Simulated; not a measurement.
# Cd3Ga3Sm3, PBE: a self-consistent calculation at fixed positions

Program: an electronic-structure code (development build), plane waves with its own PAW datasets. The cell is a known structure type with other elements put in, then strained and with its atoms displaced. It was generated, and needn't be a real material.

## Input

Lengths are in Å, energies in eV and positions fractional. Keys for the starting density, mixing and convergence are left out.

```yaml
crystal:
  lattice:
    - [3.615315, 6.332218, 0.08104]
    - [-3.872098, 6.480472, 0.079734]
    - [0.000793, 0.056315, 4.589031]
  atoms:
    - { symbol: Cd, position: [0.212185, 0.738736, 0.485352] }
    - { symbol: Cd, position: [0.811786, 0.956766, 0.554543] }
    - { symbol: Cd, position: [0.980159, 0.265839, 0.58977] }
    - { symbol: Ga, position: [0.982177, 0.029384, 0.987629] }
    - { symbol: Ga, position: [0.337283, 0.320327, 0.603567] }
    - { symbol: Ga, position: [0.710445, 0.633234, 0.519398] }
    - { symbol: Sm, position: [0.562805, 0.402877, 0.999098] }
    - { symbol: Sm, position: [0.431761, 0.013389, 0.962462] }
    - { symbol: Sm, position: [0.001047, 0.583004, 0.022039] }
kpoints:
  mp_grid: { grid: [3, 3, 4], shift: [0.5, 0.0, 0.0] }
magnetization:
  spin_polarized: false
scf:
  occupations: { method: fermi_dirac }
  lower_state_search: "off"
hamiltonian:
  pseudopotentials: { kind: paw }
  xc: pbe
basis:
  ecutwfc: 420
```

## Result

- Free energy: -60834.5478 eV per cell, -6759.3942 eV per atom (its zero depends on the PAW datasets)
- Energy extrapolated to zero smearing: -60833.3326 eV per cell
- Valence electrons: 147
- k-points at the start of the run: 19
- Spin: not polarised

Electrons near each atom are the smooth valence density's integral over a sphere (radii in Å: Cd 1.40, Ga 1.40, Sm 1.40). The spheres may overlap, only waves up to 11 Å⁻¹ are summed, and the values aren't ionic charges.

| Atom | Electrons |
|---|---|
| Cd 1 | 18.82 |
| Cd 2 | 18.91 |
| Cd 3 | 18.92 |
| Ga 4 | 12.07 |
| Ga 5 | 12.18 |
| Ga 6 | 12.04 |
| Sm 7 | 13.71 |
| Sm 8 | 13.72 |
| Sm 9 | 13.72 |

Long-wave Fourier components of the smooth valence density, as its integral over the cell times exp(-iG·r), in electrons:

| h k l | d, Å | Re | Im |
|---|---|---|---|
| 0 1 0 | 6.575 | 3.58 | -1.36 |
| 1 1 0 | 6.401 | 7.27 | 9.77 |
| 1 0 0 | 6.351 | 20.4 | 3.59 |
| 0 0 1 | 4.588 | -19.8 | 23.1 |
| 0 1 1 | 3.784 | 15.3 | -4.80 |
| 1 1 1 | 3.774 | -3.77 | -5.97 |
| 1 2 0 | 3.772 | -5.23 | 11.4 |
| 1 0 1 | 3.743 | -15.8 | 1.06 |
| 0 1 -1 | 3.742 | -12.8 | -15.1 |
| 1 -1 0 | 3.741 | 7.19 | 2.49 |
| 1 0 -1 | 3.696 | -11.3 | -5.34 |
| 1 1 -1 | 3.686 | -5.44 | 3.72 |
| 2 1 0 | 3.645 | 15.0 | -9.01 |
| 0 2 0 | 3.288 | 3.02 | 1.69 |

This state isn't known to be the ground state.
